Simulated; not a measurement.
# AgMgSb, HSE06: a self-consistent calculation at fixed positions

Program: an electronic-structure code (development build), plane waves with its own PAW datasets. The cell matches entry 1543079 of the Crystallography Open Database, at 0.981 times its volume per atom.

## Input

Lengths are in Å, energies in eV and positions fractional. Keys for the starting density, mixing and convergence are left out.

```yaml
crystal:
  lattice:
    - [0.0, 3.329089, 3.329089]
    - [3.329089, 0.0, 3.329089]
    - [3.329089, 3.329089, 0.0]
  atoms:
    - { symbol: Ag, position: [0.25, 0.25, 0.25] }
    - { symbol: Mg, position: [0.5, 0.5, 0.5] }
    - { symbol: Sb, position: [0.0, 0.0, 0.0] }
kpoints:
  mp_grid: { grid: [3, 3, 3], shift: [0, 0, 0] }
magnetization:
  spin_polarized: false
scf:
  occupations: { method: fermi_dirac }
hamiltonian:
  pseudopotentials: { kind: paw }
  xc: hse06
basis:
  ecutwfc: 420
```

## Result

The hybrid ran on the mesh above. Its free energy and density were then corrected to a 5×5×5 mesh, by adding the change that a PBE run showed between the two meshes.

- Free energy: -16007.3438 eV per cell, -5335.7813 eV per atom (its zero depends on the PAW datasets)
- Valence electrons: 44
- k-points at the start of the run: 4
- Spin: not polarised

Electrons near each atom are the smooth valence density's integral over a sphere (radii in Å: Ag 1.40, Mg 1.40, Sb 1.40). The spheres may overlap, only waves up to 11 Å⁻¹ are summed, and the values aren't ionic charges.

| Atom | Electrons |
|---|---|
| Ag 1 | 18.15 |
| Mg 2 | 8.72 |
| Sb 3 | 13.08 |

Long-wave Fourier components of the smooth valence density, as the integral over the cell of the density times exp(-iG·r), in electrons:

| h k l | d, Å | Re | Im |
|---|---|---|---|
| 0 1 0 | 3.844 | 2.88 | -14.7 |
| 1 0 0 | 3.844 | 2.88 | -14.7 |
| 0 0 1 | 3.844 | 2.88 | -14.7 |
| 1 1 1 | 3.844 | 2.88 | 14.7 |
| 0 1 1 | 3.329 | 3.40 | 0.00 |
| 1 0 1 | 3.329 | 3.40 | 0.00 |
| 1 1 0 | 3.329 | 3.40 | 0.00 |
| 1 2 1 | 2.354 | 23.4 | 0.00 |
| 2 1 1 | 2.354 | 23.4 | 0.00 |
| 0 1 -1 | 2.354 | 23.4 | 0.00 |
| 1 0 -1 | 2.354 | 23.4 | 0.00 |
| 1 1 2 | 2.354 | 23.4 | 0.00 |
| 1 -1 0 | 2.354 | 23.4 | 0.00 |
| 0 2 1 | 2.007 | 0.07 | 8.34 |

This state isn't known to be the ground state.
